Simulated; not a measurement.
# Ba3Si6, r2SCAN: a self-consistent calculation at fixed positions

Program: an electronic-structure code (development build), plane waves with its own PAW datasets. The cell is a known structure type with other elements put in, at an estimated volume, with no exact symmetry. It was generated, and needn't be a real material.

## Input

Lengths are in Å, energies in eV and positions fractional. Keys for the starting density, mixing and convergence are left out.

```yaml
crystal:
  lattice:
    - [2.59964188, 4.5744474, -0.01517107]
    - [-2.68482089, 4.62362611, 0.05094164]
    - [-0.09495302, 0.02966106, 7.77054174]
  atoms:
    - { symbol: Ba, position: [0.50165, 0.999536, 0.83374] }
    - { symbol: Ba, position: [0.020501, 0.498069, 0.162252] }
    - { symbol: Ba, position: [0.512719, 0.482328, 0.495379] }
    - { symbol: Si, position: [0.156259, 0.681238, 0.833142] }
    - { symbol: Si, position: [0.309375, 0.849528, 0.148096] }
    - { symbol: Si, position: [0.15093, 0.180332, 0.501743] }
    - { symbol: Si, position: [0.838197, 0.336333, 0.813672] }
    - { symbol: Si, position: [0.675839, 0.154195, 0.172557] }
    - { symbol: Si, position: [0.858974, 0.823741, 0.489732] }
kpoints:
  mp_grid: { grid: [4, 4, 3], shift: [0.5, 0.0, 0.5] }
magnetization:
  spin_polarized: false
scf:
  occupations: { method: fermi_dirac }
  lower_state_search: "off"
hamiltonian:
  pseudopotentials: { kind: paw }
  xc: r2scan
basis:
  ecutwfc: 500
```

## Result

- Free energy: -21720.1604 eV per cell, -2413.3512 eV per atom (its zero depends on the PAW datasets)
- Energy extrapolated to zero smearing: -21720.0361 eV per cell
- Valence electrons: 54
- k-points at the start of the run: 24
- Spin: not polarised

Electrons near each atom are the smooth valence density's integral over a sphere (radii in Å: Ba 1.40, Si 1.40). The spheres may overlap, only waves up to 11 Å⁻¹ are summed, and the values aren't ionic charges.

| Atom | Electrons |
|---|---|
| Ba 1 | 7.65 |
| Ba 2 | 7.66 |
| Ba 3 | 7.66 |
| Si 4 | 3.13 |
| Si 5 | 3.13 |
| Si 6 | 3.15 |
| Si 7 | 3.14 |
| Si 8 | 3.14 |
| Si 9 | 3.12 |

Long-wave Fourier components of the smooth valence density, as the integral over the cell of the density times exp(-iG·r), in electrons:

| h k l | d, Å | Re | Im |
|---|---|---|---|
| 0 0 1 | 7.769 | 0.06 | 0.03 |
| 0 1 0 | 4.618 | -3.49 | -0.69 |
| 1 1 0 | 4.598 | -3.43 | 1.05 |
| 1 0 0 | 4.545 | -2.57 | -0.37 |
| 0 1 1 | 4.014 | 3.74 | 6.64 |
| 1 1 1 | 3.970 | -5.87 | -0.11 |
| 1 0 -1 | 3.953 | 3.57 | 4.48 |
| 1 1 -1 | 3.944 | -7.85 | 0.27 |
| 0 1 -1 | 3.926 | 3.88 | -4.47 |
| 1 0 1 | 3.893 | 2.43 | -6.60 |
| 0 0 2 | 3.884 | 0.17 | 0.00 |
| 0 1 2 | 3.010 | -2.76 | 3.98 |
| 1 0 -2 | 2.979 | -1.59 | 4.30 |
| 1 1 2 | 2.978 | 4.49 | -0.06 |

This state isn't known to be the ground state.
